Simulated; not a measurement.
# Eu2As2Ag2, r2SCAN: a self-consistent calculation at fixed positions

Program: an electronic-structure code (development build), plane waves with its own PAW datasets. The cell is strained, with displaced atoms. It was generated, and needn't be a real material.

## Input

Lengths are in Å, energies in eV and positions fractional. Keys for the starting density, mixing and convergence are left out.

```yaml
crystal:
  lattice:
    - [2.382626, 3.893847, -0.047432]
    - [-2.288847, 3.839704, -0.007448]
    - [-0.071779, -0.05688, 8.010058]
  atoms:
    - { symbol: Eu, position: [0.982511, 0.006622, 0.990058] }
    - { symbol: Eu, position: [0.000421, 0.982766, 0.502637] }
    - { symbol: As, position: [0.318083, 0.339017, 0.248282] }
    - { symbol: As, position: [0.646056, 0.663285, 0.754179] }
    - { symbol: Ag, position: [0.344051, 0.327942, 0.743882] }
    - { symbol: Ag, position: [0.667868, 0.648987, 0.252832] }
kpoints:
  mp_grid: { grid: [5, 5, 3], shift: [0.0, 0.5, 0.0] }
magnetization:
  spin_polarized: true
scf:
  occupations: { method: fermi_dirac }
hamiltonian:
  pseudopotentials: { kind: paw }
  xc: r2scan
basis:
  ecutwfc: 500
```

## Result

- Free energy: -42502.8107 eV per cell, -7083.8018 eV per atom (its zero depends on the PAW datasets)
- Energy extrapolated to zero smearing: -42502.7736 eV per cell
- Valence electrons: 102
- k-points at the start of the run: 38
- Spin: collinear
- Total spin moment of the cell: about 14.0 μB

Electrons near each atom are the smooth valence density's integral over a sphere (radii in Å: Eu 1.40, As 1.40, Ag 1.40). The spheres may overlap, only waves up to 11 Å⁻¹ are summed, and the values aren't ionic charges. The spin moments are the program's own, from other spheres that don't overlap.

| Atom | Electrons | Spin moment, μB |
|---|---|---|
| Eu 1 | 14.78 | 6.86 |
| Eu 2 | 14.79 | 6.87 |
| As 3 | 14.14 | -0.05 |
| As 4 | 14.20 | -0.05 |
| Ag 5 | 18.21 | 0.00 |
| Ag 6 | 18.17 | -0.01 |

Long-wave Fourier components of the smooth valence density, as its integral over the cell times exp(-iG·r), in electrons:

| h k l | d, Å | Re | Im |
|---|---|---|---|
| 0 0 1 | 8.009 | -0.51 | 1.19 |
| 1 0 0 | 4.040 | -3.99 | 0.50 |
| 0 0 2 | 4.004 | -29.6 | 0.86 |
| 0 1 0 | 3.956 | -4.53 | -0.26 |
| 1 1 0 | 3.866 | -0.29 | 0.44 |
| 1 0 -1 | 3.639 | -4.67 | 3.83 |
| 1 0 1 | 3.575 | 4.86 | -0.57 |
| 0 1 1 | 3.558 | 4.87 | 1.51 |
| 0 1 -1 | 3.537 | -4.43 | -3.98 |
| 1 1 -1 | 3.500 | 5.68 | -2.91 |
| 1 1 1 | 3.463 | -5.26 | 1.24 |
| 1 0 -2 | 2.876 | 43.4 | 0.68 |
| 0 1 2 | 2.825 | 39.6 | 2.32 |
| 1 0 2 | 2.813 | 38.8 | 2.51 |

This state isn't known to be the ground state.
